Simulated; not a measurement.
# O10Mo2NbBa2, PBEsol: a self-consistent calculation at fixed positions

Program: an electronic-structure code (development build), plane waves with its own PAW datasets. The cell is a known structure type with other elements put in, at an estimated volume. It was generated, and needn't be a real material.

## Input

Lengths are in Å, energies in eV and positions fractional. Keys for the starting density, mixing and convergence are left out.

```yaml
crystal:
  lattice:
    - [5.860306, 0.0, 0.0]
    - [-1.559244, 6.198012, 0.0]
    - [-1.661529, -3.346683, 8.254946]
  atoms:
    - { symbol: O, position: [0.209, 0.2081, 0.8464] }
    - { symbol: O, position: [0.791, 0.7919, 0.1536] }
    - { symbol: Mo, position: [0.08559, 0.34926, 0.69889] }
    - { symbol: Mo, position: [0.91441, 0.65074, 0.30111] }
    - { symbol: Nb, position: [0.0, 0.0, 0.0] }
    - { symbol: O, position: [0.3108, 0.0628, 0.1587] }
    - { symbol: O, position: [0.6892, 0.9372, 0.8413] }
    - { symbol: O, position: [0.3096, 0.4277, 0.5812] }
    - { symbol: O, position: [0.6904, 0.5723, 0.4188] }
    - { symbol: Ba, position: [0.4796, 0.2157, 0.4253] }
    - { symbol: Ba, position: [0.5204, 0.7843, 0.5747] }
    - { symbol: O, position: [0.0287, 0.6292, 0.8257] }
    - { symbol: O, position: [0.9713, 0.3708, 0.1743] }
    - { symbol: O, position: [0.7821, 0.1364, 0.5488] }
    - { symbol: O, position: [0.2179, 0.8636, 0.4512] }
kpoints:
  mp_grid: { grid: [4, 3, 2], shift: [0.0, 0.5, 0.5] }
magnetization:
  spin_polarized: false
scf:
  occupations: { method: fermi_dirac, width: 0.0162 }
  lower_state_search: "off"
hamiltonian:
  pseudopotentials: { kind: paw }
  xc: pbesol
basis:
  ecutwfc: 420
```

## Result

- Free energy: -31624.0317 eV per cell, -2108.2688 eV per atom (its zero depends on the PAW datasets)
- Energy extrapolated to zero smearing: -31624.0276 eV per cell
- Valence electrons: 121
- k-points at the start of the run: 12
- Spin: not polarised

Electrons near each atom are the smooth valence density's integral over a sphere (radii in Å: O 0.95, Mo 1.40, Nb 1.40, Ba 1.40). The spheres may overlap, only waves up to 11 Å⁻¹ are summed, and the values aren't ionic charges.

| Atom | Electrons |
|---|---|
| O 1 | 5.48 |
| O 2 | 5.48 |
| Mo 3 | 13.02 |
| Mo 4 | 13.02 |
| Nb 5 | 11.09 |
| O 6 | 5.63 |
| O 7 | 5.63 |
| O 8 | 5.73 |
| O 9 | 5.73 |
| Ba 10 | 7.84 |
| Ba 11 | 7.84 |
| O 12 | 5.50 |
| O 13 | 5.50 |
| O 14 | 5.70 |
| O 15 | 5.70 |

Long-wave Fourier components of the smooth valence density, as its integral over the cell times exp(-iG·r), in electrons:

| h k l | d, Å | Re | Im |
|---|---|---|---|
| 0 0 1 | 8.255 | -14.2 | 0.00 |
| 0 1 -1 | 5.858 | 3.34 | 0.00 |
| 0 1 0 | 5.744 | 3.14 | 0.00 |
| 1 0 0 | 5.452 | 22.9 | 0.00 |
| 1 0 -1 | 5.287 | 8.30 | 0.00 |
| 1 -1 0 | 4.804 | 10.1 | 0.00 |
| 1 -1 1 | 4.276 | -21.5 | 0.00 |
| 0 1 -2 | 4.177 | 28.4 | 0.00 |
| 0 0 2 | 4.128 | -0.23 | 0.00 |
| 0 1 1 | 4.054 | 27.7 | 0.00 |
| 1 0 1 | 4.054 | 30.0 | 0.00 |
| 1 -1 -1 | 4.039 | 43.3 | 0.00 |
| 1 0 -2 | 3.856 | -10.9 | 0.00 |
| 1 1 -1 | 3.757 | 2.02 | 0.00 |

This state isn't known to be the ground state.
